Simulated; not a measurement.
# Cl, PBE: a self-consistent calculation at fixed positions

Program: an electronic-structure code (development build), plane waves with its own PAW datasets. The system is an isolated atom, molecule or cluster in a periodic box.

## Input

Lengths are in Å, energies in eV and positions fractional. Keys for the starting density, mixing and convergence are left out.

```yaml
crystal:
  lattice:
    - [5.902808, 0.0, 0.0]
    - [0.0, 5.858848, 0.0]
    - [0.0, 0.0, 5.900499]
  atoms:
    - { symbol: Cl, position: [0.213775, 0.725061, 0.588567] }
kpoints:
  mp_grid: { grid: [1, 1, 1], shift: [0.0, 0.0, 0.0] }
magnetization:
  spin_polarized: false
scf:
  occupations: { method: fermi_dirac }
  lower_state_search: "off"
hamiltonian:
  pseudopotentials: { kind: paw }
  xc: pbe
basis:
  ecutwfc: 420
```

## Result

- Free energy: -1077.8918 eV per cell, -1077.8918 eV per atom (its zero depends on the PAW datasets)
- Energy extrapolated to zero smearing: -1077.7566 eV per cell
- Valence electrons: 7
- k-points at the start of the run: 1
- Spin: not polarised

Electrons near each atom are the smooth valence density's integral over a sphere (radii in Å: Cl 1.28). The spheres may overlap, only waves up to 11 Å⁻¹ are summed, and the values aren't ionic charges.

| Atom | Electrons |
|---|---|
| Cl 1 | 5.83 |

Long-wave Fourier components of the smooth valence density, as its integral over the cell times exp(-iG·r), in electrons:

| h k l | d, Å | Re | Im |
|---|---|---|---|
| 1 0 0 | 5.903 | 1.30 | -5.63 |
| 0 0 1 | 5.901 | -4.90 | 3.05 |
| 0 1 0 | 5.859 | -0.90 | 5.69 |
| 1 0 1 | 4.173 | 1.55 | 4.53 |
| 1 0 -1 | 4.173 | -3.38 | 3.39 |
| 1 1 0 | 4.158 | 4.43 | 1.79 |
| 1 -1 0 | 4.158 | -4.76 | -0.34 |
| 0 1 1 | 4.157 | -1.86 | -4.40 |
| 0 1 -1 | 4.157 | 3.12 | -3.61 |
| 1 1 1 | 3.399 | -3.91 | 0.68 |
| 1 1 -1 | 3.399 | -2.34 | -3.21 |
| 1 -1 1 | 3.399 | 3.51 | -1.85 |
| 1 -1 -1 | 3.399 | 3.22 | 2.33 |
| 2 0 0 | 2.951 | -2.97 | -1.46 |

This state isn't known to be the ground state.
